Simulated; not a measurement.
# Au3In3Sm3, PBEsol: a self-consistent calculation at fixed positions

Program: an electronic-structure code (development build), plane waves with its own PAW datasets. The cell is a known structure type with other elements put in, at an estimated volume. It was generated, and needn't be a real material.

## Input

Lengths are in Å, energies in eV and positions fractional. Keys for the starting density, mixing and convergence are left out.

```yaml
crystal:
  lattice:
    - [3.842497, 6.6554, 0.0]
    - [-3.842497, 6.6554, 0.0]
    - [0.0, 0.0, 4.105832]
  atoms:
    - { symbol: Au, position: [0.0, 0.0, 0.5] }
    - { symbol: Au, position: [0.3333, 0.3334, 0.0] }
    - { symbol: Au, position: [0.6667, 0.6666, 0.0] }
    - { symbol: In, position: [0.245, 0.755, 0.0] }
    - { symbol: In, position: [0.755, 0.0, 0.0] }
    - { symbol: In, position: [0.0, 0.245, 0.0] }
    - { symbol: Sm, position: [0.585, 0.415, 0.5] }
    - { symbol: Sm, position: [0.415, 0.0, 0.5] }
    - { symbol: Sm, position: [0.0, 0.585, 0.5] }
kpoints:
  mp_grid: { grid: [3, 3, 5], shift: [0.0, 0.0, 0.5] }
magnetization:
  spin_polarized: false
scf:
  occupations: { method: cold, width: 0.0563 }
  lower_state_search: "off"
hamiltonian:
  pseudopotentials: { kind: paw }
  xc: pbesol
basis:
  ecutwfc: 420
```

## Result

- Free energy: -80023.6024 eV per cell, -8891.5114 eV per atom (its zero depends on the PAW datasets)
- Energy extrapolated to zero smearing: -80023.5686 eV per cell
- Valence electrons: 144
- k-points at the start of the run: 12
- Spin: not polarised

Electrons near each atom are the smooth valence density's integral over a sphere (radii in Å: Au 1.40, In 1.40, Sm 1.40). The spheres may overlap, only waves up to 11 Å⁻¹ are summed, and the values aren't ionic charges.

| Atom | Electrons |
|---|---|
| Au 1 | 18.01 |
| Au 2 | 17.92 |
| Au 3 | 17.92 |
| In 4 | 11.56 |
| In 5 | 11.56 |
| In 6 | 11.56 |
| Sm 7 | 13.69 |
| Sm 8 | 13.69 |
| Sm 9 | 13.69 |

Long-wave Fourier components of the smooth valence density, as its integral over the cell times exp(-iG·r), in electrons:

| h k l | d, Å | Re | Im |
|---|---|---|---|
| 0 1 0 | 6.655 | 2.20 | 0.00 |
| 1 0 0 | 6.655 | 2.22 | 0.00 |
| 1 1 0 | 6.655 | 2.22 | 0.00 |
| 0 0 1 | 4.106 | 9.66 | 0.00 |
| 1 -1 0 | 3.842 | 20.3 | -2.49 |
| 1 2 0 | 3.842 | 20.3 | -2.49 |
| 2 1 0 | 3.842 | 20.3 | 2.49 |
| 0 1 1 | 3.494 | -10.2 | 0.00 |
| 0 1 -1 | 3.494 | -10.2 | 0.00 |
| 1 0 1 | 3.494 | -10.2 | 0.00 |
| 1 0 -1 | 3.494 | -10.2 | 0.00 |
| 1 1 1 | 3.494 | -10.2 | 0.00 |
| 1 1 -1 | 3.494 | -10.2 | 0.00 |
| 0 2 0 | 3.328 | 10.4 | 0.00 |

This state isn't known to be the ground state.
